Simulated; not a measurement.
# Sm2Cs2Zr2Cl6, PBE: a self-consistent calculation at fixed positions

Program: an electronic-structure code (development build), plane waves with its own PAW datasets. The cell is a known structure type with other elements put in, then strained and with its atoms displaced. It was generated, and needn't be a real material.

## Input

Lengths are in Å, energies in eV and positions fractional. Keys for the starting density, mixing and convergence are left out.

```yaml
crystal:
  lattice:
    - [4.290647, 0.004043, 0.002811]
    - [2.137904, -7.896035, -0.004301]
    - [-0.007322, -0.008102, -11.205586]
  atoms:
    - { symbol: Sm, position: [0.038815, 0.994577, 0.006042] }
    - { symbol: Sm, position: [0.004063, 0.956628, 0.515743] }
    - { symbol: Cs, position: [0.665561, 0.485285, 0.729381] }
    - { symbol: Cs, position: [0.241035, 0.491862, 0.261719] }
    - { symbol: Zr, position: [0.470377, 0.069056, 0.729052] }
    - { symbol: Zr, position: [0.54025, 0.911106, 0.236086] }
    - { symbol: Cl, position: [0.385825, 0.219106, 0.949227] }
    - { symbol: Cl, position: [0.621531, 0.712854, 0.451667] }
    - { symbol: Cl, position: [0.582247, 0.775969, 0.053318] }
    - { symbol: Cl, position: [0.32381, 0.240391, 0.547393] }
    - { symbol: Cl, position: [0.021795, 0.92787, 0.757851] }
    - { symbol: Cl, position: [0.983713, 0.101969, 0.291151] }
kpoints:
  mp_grid: { grid: [4, 3, 2], shift: [0.0, 0.5, 0.0] }
magnetization:
  spin_polarized: false
scf:
  occupations: { method: fermi_dirac }
  lower_state_search: "off"
hamiltonian:
  pseudopotentials: { kind: paw }
  xc: pbe
basis:
  ecutwfc: 420
```

## Result

- Free energy: -42679.2832 eV per cell, -3556.6069 eV per atom (its zero depends on the PAW datasets)
- Energy extrapolated to zero smearing: -42678.4460 eV per cell
- Valence electrons: 116
- k-points at the start of the run: 14
- Spin: not polarised

Electrons near each atom are the smooth valence density's integral over a sphere (radii in Å: Sm 1.40, Cs 1.40, Zr 1.40, Cl 1.28). The spheres may overlap, only waves up to 11 Å⁻¹ are summed, and the values aren't ionic charges.

| Atom | Electrons |
|---|---|
| Sm 1 | 13.83 |
| Sm 2 | 13.80 |
| Cs 3 | 6.69 |
| Cs 4 | 6.69 |
| Zr 5 | 10.28 |
| Zr 6 | 10.16 |
| Cl 7 | 6.25 |
| Cl 8 | 6.22 |
| Cl 9 | 6.39 |
| Cl 10 | 6.27 |
| Cl 11 | 6.45 |
| Cl 12 | 6.28 |

Long-wave Fourier components of the smooth valence density, as its integral over the cell times exp(-iG·r), in electrons:

| h k l | d, Å | Re | Im |
|---|---|---|---|
| 0 0 1 | 11.206 | -3.61 | 0.86 |
| 0 1 0 | 7.898 | 44.1 | 3.33 |
| 0 1 1 | 6.460 | 14.3 | 1.85 |
| 0 1 -1 | 6.451 | -7.17 | -3.56 |
| 0 0 2 | 5.603 | 2.70 | -5.18 |
| 0 1 2 | 4.573 | 13.4 | -0.88 |
| 0 1 -2 | 4.567 | 8.93 | 7.79 |
| 1 0 0 | 4.143 | 0.15 | -5.17 |
| 1 1 0 | 4.139 | 3.54 | -3.27 |
| 0 2 0 | 3.949 | 24.0 | 5.10 |
| 1 0 -1 | 3.888 | -2.32 | -0.92 |
| 1 0 1 | 3.884 | -2.82 | -3.59 |
| 1 1 -1 | 3.883 | 3.33 | -6.32 |
| 1 1 1 | 3.881 | -4.42 | 0.27 |

This state isn't known to be the ground state.
